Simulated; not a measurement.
# SmGdGe3, r2SCAN: a self-consistent calculation at fixed positions

Program: an electronic-structure code (development build), plane waves with its own PAW datasets. The cell is a known structure type with other elements put in, then strained and with its atoms displaced. It was generated, and needn't be a real material.

## Input

Lengths are in Å, energies in eV and positions fractional. Keys for the starting density, mixing and convergence are left out.

```yaml
crystal:
  lattice:
    - [0.033169, 4.524561, 0.06086]
    - [4.55264, 0.033169, -0.18585]
    - [2.502403, 2.210261, -5.019981]
  atoms:
    - { symbol: Sm, position: [0.990992, 0.001174, 0.999499] }
    - { symbol: Gd, position: [0.647154, 0.636765, 0.706879] }
    - { symbol: Ge, position: [0.410344, 0.413945, 0.185966] }
    - { symbol: Ge, position: [0.746606, 0.260069, 0.490634] }
    - { symbol: Ge, position: [0.261724, 0.757277, 0.483684] }
kpoints:
  mp_grid: { grid: [4, 5, 4], shift: [0.5, 0.0, 0.5] }
magnetization:
  spin_polarized: false
scf:
  occupations: { method: gaussian, width: 0.2983 }
  lower_state_search: standard
hamiltonian:
  pseudopotentials: { kind: paw }
  xc: r2scan
basis:
  ecutwfc: 500
```

## Result

- Free energy: -30498.8151 eV per cell, -6099.7630 eV per atom (its zero depends on the PAW datasets)
- Energy extrapolated to zero smearing: -30498.6585 eV per cell
- Valence electrons: 76
- k-points at the start of the run: 40
- Spin: not polarised

Electrons near each atom are the smooth valence density's integral over a sphere (radii in Å: Sm 1.40, Gd 1.40, Ge 1.40). The spheres may overlap, only waves up to 11 Å⁻¹ are summed, and the values aren't ionic charges.

| Atom | Electrons |
|---|---|
| Sm 1 | 13.68 |
| Gd 2 | 16.59 |
| Ge 3 | 13.12 |
| Ge 4 | 13.23 |
| Ge 5 | 13.23 |

Long-wave Fourier components of the smooth valence density, as its integral over the cell times exp(-iG·r), in electrons:

| h k l | d, Å | Re | Im |
|---|---|---|---|
| 0 0 1 | 4.943 | -10.8 | 0.96 |
| 0 1 1 | 4.263 | -4.67 | -4.57 |
| 1 0 0 | 4.157 | -7.48 | 5.30 |
| 1 0 1 | 4.070 | -5.61 | -3.45 |
| 0 1 0 | 4.002 | -7.35 | 4.16 |
| 1 1 1 | 3.231 | 10.2 | 0.49 |
| 1 -1 0 | 3.178 | 10.1 | -0.49 |
| 0 1 2 | 2.779 | 18.3 | 5.90 |
| 1 -1 -1 | 2.774 | 26.7 | -1.15 |
| 1 1 2 | 2.754 | 26.2 | 2.41 |
| 1 0 -1 | 2.700 | 19.2 | -5.22 |
| 1 1 0 | 2.657 | 27.5 | -2.21 |
| 1 0 2 | 2.628 | 17.8 | 5.79 |
| 1 -1 1 | 2.583 | 26.6 | 3.26 |

This state isn't known to be the ground state.
